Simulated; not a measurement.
# Rb2OsBr6, PBE: a self-consistent calculation at fixed positions

Program: an electronic-structure code (development build), plane waves with its own PAW datasets. The cell is a slab in vacuum. It was generated, and needn't be a real material.

## Input

Lengths are in Å, energies in eV and positions fractional. Keys for the starting density, mixing and convergence are left out.

```yaml
crystal:
  lattice:
    - [7.409043, 0.0, 0.0]
    - [0.05966, 7.245424, 0.0]
    - [0.0, 0.0, 19.62276347]
  atoms:
    - { symbol: Rb, position: [0.874966, 0.653475, 0.57406766] }
    - { symbol: Rb, position: [0.387842, 0.129026, 0.57511111] }
    - { symbol: Os, position: [0.892979, 0.079866, 0.42516442] }
    - { symbol: Br, position: [0.628656, 0.382925, 0.42318551] }
    - { symbol: Br, position: [0.892753, 0.155269, 0.55225964] }
    - { symbol: Br, position: [0.125841, 0.880563, 0.4405161] }
    - { symbol: Br, position: [0.405047, 0.618065, 0.57681449] }
    - { symbol: Br, position: [0.089507, 0.405396, 0.42473922] }
    - { symbol: Br, position: [0.6455, 0.898137, 0.42752262] }
kpoints:
  mp_grid: { grid: [3, 3, 1], shift: [0.5, 0.0, 0.0] }
magnetization:
  spin_polarized: false
scf:
  occupations: { method: fermi_dirac }
hamiltonian:
  pseudopotentials: { kind: paw }
  xc: pbe
basis:
  ecutwfc: 420
```

## Result

- Free energy: -34622.8539 eV per cell, -3846.9838 eV per atom (its zero depends on the PAW datasets)
- Energy extrapolated to zero smearing: -34622.7343 eV per cell
- Valence electrons: 76
- k-points at the start of the run: 5
- Spin: not polarised

Electrons near each atom are the smooth valence density's integral over a sphere (radii in Å: Rb 1.40, Os 1.40, Br 1.40). The spheres may overlap, only waves up to 11 Å⁻¹ are summed, and the values aren't ionic charges.

| Atom | Electrons |
|---|---|
| Rb 1 | 7.43 |
| Rb 2 | 7.43 |
| Os 3 | 14.75 |
| Br 4 | 5.95 |
| Br 5 | 6.05 |
| Br 6 | 6.22 |
| Br 7 | 6.04 |
| Br 8 | 5.95 |
| Br 9 | 6.19 |

Long-wave Fourier components of the smooth valence density, as its integral over the cell times exp(-iG·r), in electrons:

| h k l | d, Å | Re | Im |
|---|---|---|---|
| 0 0 1 | 19.623 | -67.1 | -5.85 |
| 0 0 2 | 9.811 | 43.6 | 9.83 |
| 1 0 0 | 7.409 | 11.7 | 11.2 |
| 0 1 0 | 7.245 | 11.6 | -6.75 |
| 1 0 1 | 6.931 | -5.47 | -16.4 |
| 1 0 -1 | 6.931 | -16.1 | -3.57 |
| 0 1 1 | 6.797 | -14.9 | 0.58 |
| 0 1 -1 | 6.797 | -6.50 | 11.5 |
| 0 0 3 | 6.541 | -14.0 | -10.9 |
| 1 0 2 | 5.912 | -0.53 | 17.4 |
| 1 0 -2 | 5.912 | 17.0 | -4.17 |
| 0 1 2 | 5.828 | 14.8 | 5.30 |
| 0 1 -2 | 5.828 | 1.39 | -13.5 |
| 1 1 0 | 5.202 | 10.3 | 2.37 |

This state isn't known to be the ground state.
